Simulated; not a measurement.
# Mg2V4O8, PBE +U: a self-consistent calculation at fixed positions

Program: an electronic-structure code (development build), plane waves with its own PAW datasets. The cell matches entry 9012338 of the Crystallography Open Database, at 1.027 times its volume per atom.

## Input

Lengths are in Å, energies in eV and positions fractional. Keys for the starting density, mixing and convergence are left out.

```yaml
crystal:
  lattice:
    - [0.0, 4.24745398, 4.24745398]
    - [4.24745398, 0.0, 4.24745398]
    - [4.24745398, 4.24745398, 0.0]
  atoms:
    - { symbol: Mg, position: [0.0, 0.0, 0.0] }
    - { symbol: Mg, position: [0.25, 0.25, 0.25] }
    - { symbol: V, position: [0.625, 0.625, 0.625] }
    - { symbol: V, position: [0.125, 0.625, 0.625] }
    - { symbol: V, position: [0.625, 0.625, 0.125] }
    - { symbol: V, position: [0.625, 0.125, 0.625] }
    - { symbol: O, position: [0.384, 0.384, 0.384] }
    - { symbol: O, position: [0.402, 0.866, 0.866] }
    - { symbol: O, position: [0.384, 0.384, 0.848] }
    - { symbol: O, position: [0.866, 0.402, 0.866] }
    - { symbol: O, position: [0.848, 0.384, 0.384] }
    - { symbol: O, position: [0.866, 0.866, 0.866] }
    - { symbol: O, position: [0.384, 0.848, 0.384] }
    - { symbol: O, position: [0.866, 0.866, 0.402] }
kpoints:
  mp_grid: { grid: [4, 4, 4], shift: [0.0, 0.0, 0.0] }
magnetization:
  spin_polarized: true
scf:
  occupations: { method: cold, width: 0.0147 }
hamiltonian:
  pseudopotentials: { kind: paw }
  xc: pbe
  hubbard:
    projectors: all-electron-ortho-atomic
    sites: [{ species: V, l: d, u_eff: 3.29 }]
basis:
  ecutwfc: 420
```

## Result

- Free energy: -20042.1855 eV per cell, -1431.5847 eV per atom (its zero depends on the PAW datasets)
- Energy extrapolated to zero smearing: -20042.1855 eV per cell
- Valence electrons: 120
- k-points at the start of the run: 36 (the crystal's symmetry wasn't imposed)
- Spin: collinear
- Total spin moment of the cell: about 0.0 μB

Electrons near each atom are the smooth valence density's integral over a sphere (radii in Å: Mg 1.40, V 1.40, O 0.95). The spheres may overlap, only waves up to 11 Å⁻¹ are summed, and the values aren't ionic charges. The spin moments are the program's own, from other spheres that don't overlap.

| Atom | Electrons | Spin moment, μB |
|---|---|---|
| Mg 1 | 9.79 | 0.00 |
| Mg 2 | 9.79 | 0.00 |
| V 3 | 12.60 | 1.55 |
| V 4 | 12.60 | -1.55 |
| V 5 | 12.60 | -1.55 |
| V 6 | 12.60 | 1.55 |
| O 7 | 5.77 | 0.02 |
| O 8 | 5.77 | -0.02 |
| O 9 | 5.77 | 0.00 |
| O 10 | 5.77 | 0.00 |
| O 11 | 5.77 | -0.02 |
| O 12 | 5.77 | 0.02 |
| O 13 | 5.77 | 0.00 |
| O 14 | 5.77 | 0.00 |

Long-wave Fourier components of the smooth valence density, as its integral over the cell times exp(-iG·r), in electrons:

| h k l | d, Å | Re | Im |
|---|---|---|---|
| 0 0 1 | 4.904 | -9.18 | 9.18 |
| 0 1 0 | 4.904 | -9.18 | 9.18 |
| 1 0 0 | 4.904 | -9.16 | 9.16 |
| 1 1 1 | 4.904 | -9.16 | -9.16 |
| 0 1 1 | 4.247 | 0.00 | -0.03 |
| 0 1 -1 | 3.003 | 14.7 | 0.00 |
| 1 0 -1 | 3.003 | 14.8 | 0.00 |
| 1 1 2 | 3.003 | 14.7 | 0.00 |
| 1 2 1 | 3.003 | 14.8 | 0.00 |
| 1 -1 0 | 3.003 | 14.7 | 0.00 |
| 2 1 1 | 3.003 | 14.7 | 0.00 |
| 0 1 2 | 2.561 | 16.3 | 16.3 |
| 0 2 1 | 2.561 | 16.3 | 16.3 |
| 1 0 2 | 2.561 | 16.4 | 16.4 |

This state isn't known to be the ground state.
